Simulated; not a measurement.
# GaO3Cl, a composed functional: a self-consistent calculation at fixed positions

Program: an electronic-structure code (development build), plane waves with its own PAW datasets. The system is an isolated atom, molecule or cluster in a periodic box.

## Input

Lengths are in Å, energies in eV and positions fractional. Keys for the starting density, mixing and convergence are left out.

```yaml
crystal:
  lattice:
    - [14.112496, 0.0, 0.0]
    - [0.0, 14.102614, 0.0]
    - [0.0, 0.0, 13.863531]
  atoms:
    - { symbol: Ga, position: [0.500274115, 0.500689933, 0.494583792] }
    - { symbol: O, position: [0.595664172, 0.467930545, 0.420978274] }
    - { symbol: O, position: [0.472505383, 0.595380858, 0.411596984] }
    - { symbol: O, position: [0.404335828, 0.545281269, 0.564416384] }
    - { symbol: Cl, position: [0.527782603, 0.404619142, 0.588403016] }
kpoints:
  mp_grid: { grid: [1, 1, 1], shift: [0.0, 0.0, 0.0] }
magnetization:
  spin_polarized: false
scf:
  occupations: { method: cold, width: 0.1067 }
  lower_state_search: "off"
hamiltonian:
  pseudopotentials: { kind: paw }
  xc: { exchange: { b88: 0.41, rpw86: 0.59 }, correlation: pbe }
basis:
  ecutwfc: 420
```

## Result

- Free energy: -6597.3931 eV per cell, -1319.4786 eV per atom (its zero depends on the PAW datasets)
- Energy extrapolated to zero smearing: -6597.3971 eV per cell
- Valence electrons: 38
- k-points at the start of the run: 1
- Spin: not polarised

Electrons near each atom are the smooth valence density's integral over a sphere (radii in Å: Ga 1.40, O 0.95, Cl 1.28). The spheres may overlap, only waves up to 11 Å⁻¹ are summed, and the values aren't ionic charges.

| Atom | Electrons |
|---|---|
| Ga 1 | 13.89 |
| O 2 | 5.38 |
| O 3 | 5.30 |
| O 4 | 5.36 |
| Cl 5 | 6.31 |

Long-wave Fourier components of the smooth valence density, as its integral over the cell times exp(-iG·r), in electrons:

| h k l | d, Å | Re | Im |
|---|---|---|---|
| 1 0 0 | 14.113 | -34.9 | 0.16 |
| 0 1 0 | 14.103 | -34.6 | 0.17 |
| 0 0 1 | 13.864 | -34.0 | -0.58 |
| 1 1 0 | 9.976 | 34.6 | -0.33 |
| 1 -1 0 | 9.976 | 28.9 | -0.05 |
| 1 0 1 | 9.890 | 33.1 | 0.55 |
| 1 0 -1 | 9.890 | 29.4 | -0.52 |
| 0 1 1 | 9.886 | 33.6 | 0.42 |
| 0 1 -1 | 9.886 | 28.7 | -0.97 |
| 1 1 1 | 8.097 | -35.5 | -0.31 |
| 1 1 -1 | 8.097 | -26.6 | 0.82 |
| 1 -1 1 | 8.097 | -25.5 | -0.91 |
| 1 -1 -1 | 8.097 | -26.8 | 0.50 |
| 2 0 0 | 7.056 | 26.9 | -0.20 |

This state isn't known to be the ground state.
